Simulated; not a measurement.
# Ni2Si2Nd, PBE: a self-consistent calculation at fixed positions

Program: an electronic-structure code (development build), plane waves with its own PAW datasets. The cell is a known structure type with other elements put in, at an estimated volume. It was generated, and needn't be a real material.

## Input

Lengths are in Å, energies in eV and positions fractional. Keys for the starting density, mixing and convergence are left out.

```yaml
crystal:
  lattice:
    - [0.0, 3.96304707, 0.0]
    - [3.96304707, 0.0, 0.0]
    - [1.98152304, 1.98152304, -4.88326647]
  atoms:
    - { symbol: Ni, position: [0.75, 0.25, 0.5] }
    - { symbol: Ni, position: [0.25, 0.75, 0.5] }
    - { symbol: Si, position: [0.3725, 0.3725, 0.255] }
    - { symbol: Si, position: [0.6275, 0.6275, 0.745] }
    - { symbol: Nd, position: [0.0, 0.0, 0.0] }
kpoints:
  mp_grid: { grid: [5, 5, 4], shift: [0.0, 0.0, 0.5] }
magnetization:
  spin_polarized: true
scf:
  occupations: { method: fermi_dirac }
hamiltonian:
  pseudopotentials: { kind: paw }
  xc: pbe
basis:
  ecutwfc: 420
```

## Result

- Free energy: -20285.9175 eV per cell, -4057.1835 eV per atom (its zero depends on the PAW datasets)
- Energy extrapolated to zero smearing: -20285.8192 eV per cell
- Valence electrons: 58
- k-points at the start of the run: 30
- Spin: collinear
- Total spin moment of the cell: about 3.4 μB

Electrons near each atom are the smooth valence density's integral over a sphere (radii in Å: Ni 1.38, Si 1.40, Nd 1.40). The spheres may overlap, only waves up to 11 Å⁻¹ are summed, and the values aren't ionic charges. The spin moments are the program's own, from other spheres that don't overlap.

| Atom | Electrons | Spin moment, μB |
|---|---|---|
| Ni 1 | 17.95 | 0.05 |
| Ni 2 | 17.95 | 0.05 |
| Si 3 | 3.72 | 0.00 |
| Si 4 | 3.72 | 0.00 |
| Nd 5 | 11.64 | 3.11 |

Long-wave Fourier components of the smooth valence density, as its integral over the cell times exp(-iG·r), in electrons:

| h k l | d, Å | Re | Im |
|---|---|---|---|
| 0 0 1 | 4.883 | -22.1 | 0.00 |
| 0 1 0 | 3.672 | 5.79 | 0.00 |
| 0 1 1 | 3.672 | 5.79 | 0.00 |
| 1 0 0 | 3.672 | 5.79 | 0.00 |
| 1 0 1 | 3.672 | 5.79 | 0.00 |
| 1 1 1 | 2.802 | -18.7 | 0.00 |
| 1 -1 0 | 2.802 | -18.7 | 0.00 |
| 0 1 2 | 2.516 | 5.90 | 0.00 |
| 0 1 -1 | 2.516 | 5.89 | 0.00 |
| 1 0 2 | 2.516 | 5.90 | 0.00 |
| 1 0 -1 | 2.516 | 5.89 | 0.00 |
| 0 0 2 | 2.442 | 28.0 | 0.00 |
| 1 1 0 | 2.430 | 28.9 | 0.00 |
| 1 1 2 | 2.430 | 28.9 | 0.00 |

This state isn't known to be the ground state. An open f shell has many self-consistent states, and a run often ends in a higher one.
